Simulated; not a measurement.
# La4Pb2Zn9, PBE: a self-consistent calculation at fixed positions

Program: an electronic-structure code (development build), plane waves with its own PAW datasets. The cell is a crystal's, with a point defect. It was generated, and needn't be a real material.

## Input

Lengths are in Å, energies in eV and positions fractional. Keys for the starting density, mixing and convergence are left out.

```yaml
crystal:
  lattice:
    - [4.42673, 0.103771, 0.075311]
    - [2.021573, -8.287411, -0.030227]
    - [-0.15165, -0.073959, -9.070848]
  atoms:
    - { symbol: La, position: [0.753423, 0.419626, 0.747454] }
    - { symbol: La, position: [0.15585, 0.588998, 0.236138] }
    - { symbol: La, position: [0.015855, 0.993544, 0.022424] }
    - { symbol: La, position: [0.038441, 0.999126, 0.508226] }
    - { symbol: Pb, position: [0.450805, 0.110754, 0.74233] }
    - { symbol: Pb, position: [0.524126, 0.872966, 0.273187] }
    - { symbol: Zn, position: [0.22194, 0.62968, 0.905389] }
    - { symbol: Zn, position: [0.809995, 0.37313, 0.407888] }
    - { symbol: Zn, position: [0.752032, 0.38913, 0.088934] }
    - { symbol: Zn, position: [0.23591, 0.618151, 0.630496] }
    - { symbol: Zn, position: [0.637068, 0.691005, 0.471894] }
    - { symbol: Zn, position: [0.662552, 0.690472, 0.99372] }
    - { symbol: Zn, position: [0.377482, 0.312305, 0.540918] }
    - { symbol: Zn, position: [0.564149, 0.780663, 0.766546] }
    - { symbol: Zn, position: [0.436881, 0.220767, 0.267341] }
kpoints:
  mp_grid: { grid: [4, 2, 2], shift: [0.5, 0.0, 0.5] }
magnetization:
  spin_polarized: false
scf:
  occupations: { method: fermi_dirac }
  lower_state_search: "off"
hamiltonian:
  pseudopotentials: { kind: paw }
  xc: pbe
basis:
  ecutwfc: 420
```

## Result

- Free energy: -78686.6728 eV per cell, -5245.7782 eV per atom (its zero depends on the PAW datasets)
- Energy extrapolated to zero smearing: -78686.5331 eV per cell
- Valence electrons: 180
- k-points at the start of the run: 8
- Spin: not polarised

Electrons near each atom are the smooth valence density's integral over a sphere (radii in Å: La 1.40, Pb 1.40, Zn 1.40). The spheres may overlap, only waves up to 11 Å⁻¹ are summed, and the values aren't ionic charges.

| Atom | Electrons |
|---|---|
| La 1 | 8.37 |
| La 2 | 8.30 |
| La 3 | 8.17 |
| La 4 | 8.22 |
| Pb 5 | 12.31 |
| Pb 6 | 12.38 |
| Zn 7 | 11.56 |
| Zn 8 | 11.36 |
| Zn 9 | 11.17 |
| Zn 10 | 11.48 |
| Zn 11 | 11.53 |
| Zn 12 | 11.69 |
| Zn 13 | 11.59 |
| Zn 14 | 11.51 |
| Zn 15 | 11.17 |

Long-wave Fourier components of the smooth valence density, as its integral over the cell times exp(-iG·r), in electrons:

| h k l | d, Å | Re | Im |
|---|---|---|---|
| 0 0 1 | 9.066 | -11.1 | 3.15 |
| 0 1 0 | 8.332 | -19.9 | 13.0 |
| 0 1 1 | 6.181 | -10.2 | 12.2 |
| 0 1 -1 | 6.089 | 10.8 | 16.1 |
| 0 0 2 | 4.533 | -0.45 | 1.06 |
| 1 0 0 | 4.323 | -34.0 | 5.96 |
| 1 1 0 | 4.226 | -5.17 | -11.6 |
| 0 2 0 | 4.166 | -17.9 | -5.92 |
| 0 1 2 | 4.007 | -23.0 | 8.44 |
| 1 0 -1 | 3.958 | -3.11 | 12.6 |
| 0 1 -2 | 3.957 | -4.23 | 3.31 |
| 1 1 -1 | 3.872 | 10.7 | -7.79 |
| 1 0 1 | 3.848 | 19.0 | 3.09 |
| 0 2 1 | 3.807 | 28.6 | -7.51 |

This state isn't known to be the ground state.
